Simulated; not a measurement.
# Mn12Th, r2SCAN: a self-consistent calculation at fixed positions

Program: an electronic-structure code (development build), plane waves with its own PAW datasets. The cell is a crystal's, with a point defect. It was generated, and needn't be a real material.

## Input

Lengths are in Å, energies in eV and positions fractional. Keys for the starting density, mixing and convergence are left out.

```yaml
crystal:
  lattice:
    - [0.011599, -0.045521, 4.930691]
    - [4.335269, -4.365995, 2.515773]
    - [4.412013, 4.454337, -2.495293]
  atoms:
    - { symbol: Mn, position: [0.510205, 0.784834, 0.804321] }
    - { symbol: Mn, position: [0.252052, 0.233223, 0.758479] }
    - { symbol: Mn, position: [0.502515, 0.232208, 0.208028] }
    - { symbol: Mn, position: [0.722143, 0.786294, 0.226591] }
    - { symbol: Mn, position: [0.989801, 0.007062, 0.00372] }
    - { symbol: Mn, position: [0.507282, 0.013939, 0.503432] }
    - { symbol: Mn, position: [0.48769, 0.505994, 0.985037] }
    - { symbol: Mn, position: [0.973265, 0.012491, 0.480992] }
    - { symbol: Mn, position: [0.024638, 0.506, 0.009491] }
    - { symbol: Mn, position: [0.995195, 0.356323, 0.363715] }
    - { symbol: Th, position: [0.357815, 0.649686, 0.355908] }
    - { symbol: Mn, position: [0.01185, 0.631673, 0.634676] }
    - { symbol: Mn, position: [0.646932, 0.363869, 0.65988] }
kpoints:
  mp_grid: { grid: [4, 3, 3], shift: [0.5, 0.0, 0.0] }
magnetization:
  spin_polarized: false
scf:
  occupations: { method: fermi_dirac }
  lower_state_search: "off"
hamiltonian:
  pseudopotentials: { kind: paw }
  xc: r2scan
basis:
  ecutwfc: 500
```

## Result

- Free energy: -60076.6871 eV per cell, -4621.2836 eV per atom (its zero depends on the PAW datasets)
- Energy extrapolated to zero smearing: -60076.2518 eV per cell
- Valence electrons: 192
- k-points at the start of the run: 18
- Spin: not polarised

Electrons near each atom are the smooth valence density's integral over a sphere (radii in Å: Mn 1.40, Th 1.40). The spheres may overlap, only waves up to 11 Å⁻¹ are summed, and the values aren't ionic charges.

| Atom | Electrons |
|---|---|
| Mn 1 | 14.50 |
| Mn 2 | 14.62 |
| Mn 3 | 14.70 |
| Mn 4 | 14.83 |
| Mn 5 | 13.88 |
| Mn 6 | 14.80 |
| Mn 7 | 14.90 |
| Mn 8 | 14.91 |
| Mn 9 | 14.94 |
| Mn 10 | 14.60 |
| Th 11 | 9.11 |
| Mn 12 | 14.58 |
| Mn 13 | 14.60 |

Long-wave Fourier components of the smooth valence density, as its integral over the cell times exp(-iG·r), in electrons:

| h k l | d, Å | Re | Im |
|---|---|---|---|
| 0 0 1 | 6.257 | -6.44 | 2.89 |
| 0 1 0 | 6.132 | -9.41 | -6.00 |
| 0 1 -1 | 4.386 | -16.8 | 12.7 |
| 0 1 1 | 4.373 | -18.9 | -0.05 |
| 1 1 -1 | 4.332 | -3.07 | -2.24 |
| 1 1 0 | 4.304 | -12.7 | 4.45 |
| 1 0 -1 | 4.286 | -17.5 | -0.24 |
| 1 0 0 | 4.264 | -1.96 | 5.46 |
| 0 0 2 | 3.129 | 6.12 | -3.91 |
| 1 1 -2 | 3.106 | 2.18 | 3.72 |
| 1 0 -2 | 3.086 | 16.9 | -4.17 |
| 1 2 -1 | 3.082 | 12.9 | 2.35 |
| 1 1 1 | 3.075 | 16.9 | 3.86 |
| 1 2 0 | 3.069 | 11.0 | -7.32 |

This state isn't known to be the ground state.
